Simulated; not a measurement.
# WO2H4, r2SCAN: a self-consistent calculation at fixed positions

Program: an electronic-structure code (development build), plane waves with its own PAW datasets. The system is an isolated atom, molecule or cluster in a periodic box.

## Input

Lengths are in Å, energies in eV and positions fractional. Keys for the starting density, mixing and convergence are left out.

```yaml
crystal:
  lattice:
    - [16.720846, 0.0, 0.0]
    - [0.0, 14.323547, 0.0]
    - [0.0, 0.0, 14.09735]
  atoms:
    - { symbol: W, position: [0.502566628, 0.507071059, 0.578302235], spin: 1 }
    - { symbol: O, position: [0.595564756, 0.444834465, 0.493875856] }
    - { symbol: H, position: [0.595362426, 0.434210896, 0.427460331] }
    - { symbol: H, position: [0.64446651, 0.415038306, 0.517095529] }
    - { symbol: O, position: [0.40447782, 0.557044892, 0.48740817] }
    - { symbol: H, position: [0.401135988, 0.547638018, 0.421697765] }
    - { symbol: H, position: [0.35553349, 0.584961694, 0.509803493] }
kpoints:
  mp_grid: { grid: [1, 1, 1], shift: [0.0, 0.0, 0.0] }
magnetization:
  spin_polarized: true
scf:
  occupations: { method: fermi_dirac, width: 0.0299 }
hamiltonian:
  pseudopotentials: { kind: paw }
  xc: r2scan
basis:
  ecutwfc: 500
```

## Result

- Free energy: -11589.8146 eV per cell, -1655.6878 eV per atom (its zero depends on the PAW datasets)
- Energy extrapolated to zero smearing: -11589.8146 eV per cell
- Valence electrons: 30
- k-points at the start of the run: 1
- Spin: collinear
- Total spin moment of the cell: about 6.0 μB

Electrons near each atom are the smooth valence density's integral over a sphere (radii in Å: W 1.40, O 0.95, H 0.66). The spheres may overlap, only waves up to 11 Å⁻¹ are summed, and the values aren't ionic charges. The spin moments are the program's own, from other spheres that don't overlap.

| Atom | Electrons | Spin moment, μB |
|---|---|---|
| W 1 | 12.19 | 2.20 |
| O 2 | 6.05 | 0.02 |
| H 3 | 1.10 | 0.01 |
| H 4 | 1.01 | 0.01 |
| O 5 | 6.06 | 0.02 |
| H 6 | 1.13 | 0.01 |
| H 7 | 1.04 | 0.01 |

Long-wave Fourier components of the smooth valence density, as its integral over the cell times exp(-iG·r), in electrons:

| h k l | d, Å | Re | Im |
|---|---|---|---|
| 1 0 0 | 16.721 | -26.4 | 0.22 |
| 0 1 0 | 14.323 | -28.1 | 0.62 |
| 0 0 1 | 14.097 | -27.3 | 5.38 |
| 1 1 0 | 10.878 | 28.1 | -0.81 |
| 1 -1 0 | 10.878 | 21.6 | 0.39 |
| 1 0 1 | 10.778 | 23.6 | -5.60 |
| 1 0 -1 | 10.778 | 24.1 | 5.21 |
| 0 1 1 | 10.047 | 25.3 | -5.74 |
| 0 1 -1 | 10.047 | 25.8 | 4.71 |
| 1 1 1 | 8.612 | -25.1 | 5.73 |
| 1 1 -1 | 8.612 | -26.1 | -4.35 |
| 1 -1 1 | 8.612 | -19.2 | 5.14 |
| 1 -1 -1 | 8.612 | -19.3 | -5.77 |
| 2 0 0 | 8.360 | 17.4 | -0.40 |

This state isn't known to be the ground state.
